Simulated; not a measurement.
# F6CoSn, r2SCAN +U with spin-orbit coupling: a self-consistent calculation at fixed positions

Program: an electronic-structure code (development build), plane waves with its own PAW datasets. The cell is strained, with displaced atoms. It was generated, and needn't be a real material.

## Input

Lengths are in Å, energies in eV and positions fractional. Keys for the starting density, mixing and convergence are left out.

```yaml
crystal:
  lattice:
    - [5.051025, -0.037171, 0.038178]
    - [-2.557704, 4.57686, -0.063285]
    - [0.055487, -3.08433, 4.729639]
  atoms:
    - { symbol: F, position: [0.416159, 0.183466, 0.183225] }
    - { symbol: F, position: [0.979202, 0.425565, 0.270064] }
    - { symbol: F, position: [0.797793, 0.750861, 0.177522] }
    - { symbol: F, position: [0.60022, 0.792123, 0.791144] }
    - { symbol: F, position: [0.964484, 0.530211, 0.734322] }
    - { symbol: F, position: [0.185187, 0.159748, 0.739172] }
    - { symbol: Co, position: [0.546507, 0.028338, 0.536192], spin: 3, spin_axis: [0.99994, -0.00736, 0.00756] }
    - { symbol: Sn, position: [0.943708, 0.048921, 0.032108] }
kpoints:
  mp_grid: { grid: [4, 5, 4], shift: [0.0, 0.5, 0.5] }
magnetization:
  noncollinear: true
  spin_orbit: true
scf:
  occupations: { method: fermi_dirac }
hamiltonian:
  pseudopotentials: { kind: paw_fr }
  xc: r2scan
  hubbard:
    projectors: all-electron-ortho-atomic
    sites: [{ species: Co, l: d, u: 4.71, j: 0.82 }]
basis:
  ecutwfc: 500
```

## Result

- Free energy: -16012.7473 eV per cell, -2001.5934 eV per atom (its zero depends on the PAW datasets)
- Energy extrapolated to zero smearing: -16012.7473 eV per cell
- Valence electrons: 73
- k-points at the start of the run: 80
- Spin: spinor wavefunctions
- Total spin moment of the cell: about (3.0, 0.0, 0.0) μB

Electrons near each atom are the smooth valence density's integral over a sphere (radii in Å: F 0.96, Co 1.39, Sn 1.40). The spheres may overlap, only waves up to 11 Å⁻¹ are summed, and the values aren't ionic charges. The spin moments are the program's own, under a smooth weight round each atom that overlaps its neighbours', so an atom can show some of a neighbour's spin and they needn't add up to the total.

| Atom | Electrons | Spin moment (x, y, z), μB |
|---|---|---|
| F 1 | 6.68 | 0.01, 0.00, 0.00 |
| F 2 | 6.93 | 0.01, 0.00, 0.00 |
| F 3 | 6.74 | 0.01, 0.00, 0.00 |
| F 4 | 6.98 | 0.03, 0.00, 0.00 |
| F 5 | 6.69 | 0.09, 0.00, 0.00 |
| F 6 | 6.68 | 0.03, 0.00, 0.00 |
| Co 7 | 15.36 | 2.74, -0.02, 0.02 |
| Sn 8 | 14.23 | 0.00, 0.00, 0.00 |

Eigenvalues of the Hubbard occupation matrices (spin and orbital together):

- Co 7 3d: 0.01 0.03 0.06 1.00 1.00 1.00 1.00 1.00 1.00 1.00

Long-wave Fourier components of the smooth valence density, as the integral over the cell of the density times exp(-iG·r), in electrons:

| h k l | d, Å | Re | Im |
|---|---|---|---|
| 0 0 1 | 4.699 | 1.50 | 2.22 |
| 0 1 -1 | 4.361 | 2.76 | -1.07 |
| 1 -1 0 | 4.212 | -2.46 | 3.85 |
| 1 0 0 | 4.197 | 2.23 | 10.4 |
| 1 -1 1 | 3.798 | 18.1 | 0.22 |
| 0 1 0 | 3.794 | 18.1 | -5.63 |
| 1 0 -1 | 3.721 | 13.1 | 5.47 |
| 0 1 -2 | 2.814 | 25.1 | 6.82 |
| 1 0 1 | 2.753 | 17.4 | -2.12 |
| 1 -1 -1 | 2.732 | 26.4 | 3.51 |
| 1 -2 1 | 2.620 | 2.49 | 5.99 |
| 1 1 -1 | 2.587 | 5.74 | 0.17 |
| 2 -1 0 | 2.525 | 1.99 | 0.16 |
| 1 -1 2 | 2.405 | -11.2 | 4.80 |

This state isn't known to be the ground state.
